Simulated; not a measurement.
# K2TeBr6, BLYP: a self-consistent calculation at fixed positions

Program: an electronic-structure code (development build), plane waves with its own PAW datasets. The cell is a known structure type with other elements put in, at an estimated volume, with no exact symmetry. It was generated, and needn't be a real material.

## Input

Lengths are in Å, energies in eV and positions fractional. Keys for the starting density, mixing and convergence are left out.

```yaml
crystal:
  lattice:
    - [0.03396028, 5.49640113, 5.62347475]
    - [5.41304868, 0.12158875, 5.53584628]
    - [5.47037176, 5.46609575, 0.06426566]
  atoms:
    - { symbol: K, position: [0.281812, 0.24383, 0.236927] }
    - { symbol: K, position: [0.733387, 0.79063, 0.751406] }
    - { symbol: Te, position: [0.032596, 0.013439, 0.978007] }
    - { symbol: Br, position: [0.750835, 0.284599, 0.21153] }
    - { symbol: Br, position: [0.284289, 0.688055, 0.250336] }
    - { symbol: Br, position: [0.274231, 0.791892, 0.707461] }
    - { symbol: Br, position: [0.690895, 0.244279, 0.771244] }
    - { symbol: Br, position: [0.237847, 0.257772, 0.747702] }
    - { symbol: Br, position: [0.756363, 0.766613, 0.232984] }
kpoints:
  mp_grid: { grid: [3, 3, 3], shift: [0.0, 0.0, 0.0] }
magnetization:
  spin_polarized: false
scf:
  occupations: { method: fermi_dirac, width: 0.0156 }
  lower_state_search: "off"
hamiltonian:
  pseudopotentials: { kind: paw }
  xc: blyp
basis:
  ecutwfc: 420
```

## Result

- Free energy: -26861.4539 eV per cell, -2984.6060 eV per atom (its zero depends on the PAW datasets)
- Energy extrapolated to zero smearing: -26861.4539 eV per cell
- Valence electrons: 76
- k-points at the start of the run: 14
- Spin: not polarised

Electrons near each atom are the smooth valence density's integral over a sphere (radii in Å: K 1.40, Te 1.40, Br 1.40). The spheres may overlap, only waves up to 11 Å⁻¹ are summed, and the values aren't ionic charges.

| Atom | Electrons |
|---|---|
| K 1 | 7.77 |
| K 2 | 7.77 |
| Te 3 | 13.82 |
| Br 4 | 6.03 |
| Br 5 | 5.99 |
| Br 6 | 6.04 |
| Br 7 | 6.00 |
| Br 8 | 6.10 |
| Br 9 | 6.03 |

Long-wave Fourier components of the smooth valence density, as its integral over the cell times exp(-iG·r), in electrons:

| h k l | d, Å | Re | Im |
|---|---|---|---|
| 1 1 1 | 6.393 | 13.8 | -1.95 |
| 1 0 0 | 6.338 | 7.54 | -2.60 |
| 0 0 1 | 6.295 | 15.3 | 1.73 |
| 0 1 0 | 6.206 | 14.3 | -1.82 |
| 1 1 0 | 5.546 | 8.22 | -1.13 |
| 0 1 1 | 5.424 | 9.37 | 2.90 |
| 1 0 1 | 5.418 | 9.54 | 1.90 |
| 2 1 1 | 3.931 | 14.5 | -9.72 |
| 1 0 -1 | 3.887 | 13.8 | -0.49 |
| 1 2 1 | 3.869 | 13.6 | 1.27 |
| 1 1 2 | 3.866 | 14.9 | -3.52 |
| 0 1 -1 | 3.823 | 13.7 | -9.17 |
| 1 -1 0 | 3.801 | 15.0 | -0.22 |
| 2 2 1 | 3.357 | 8.69 | -5.38 |

This state isn't known to be the ground state.
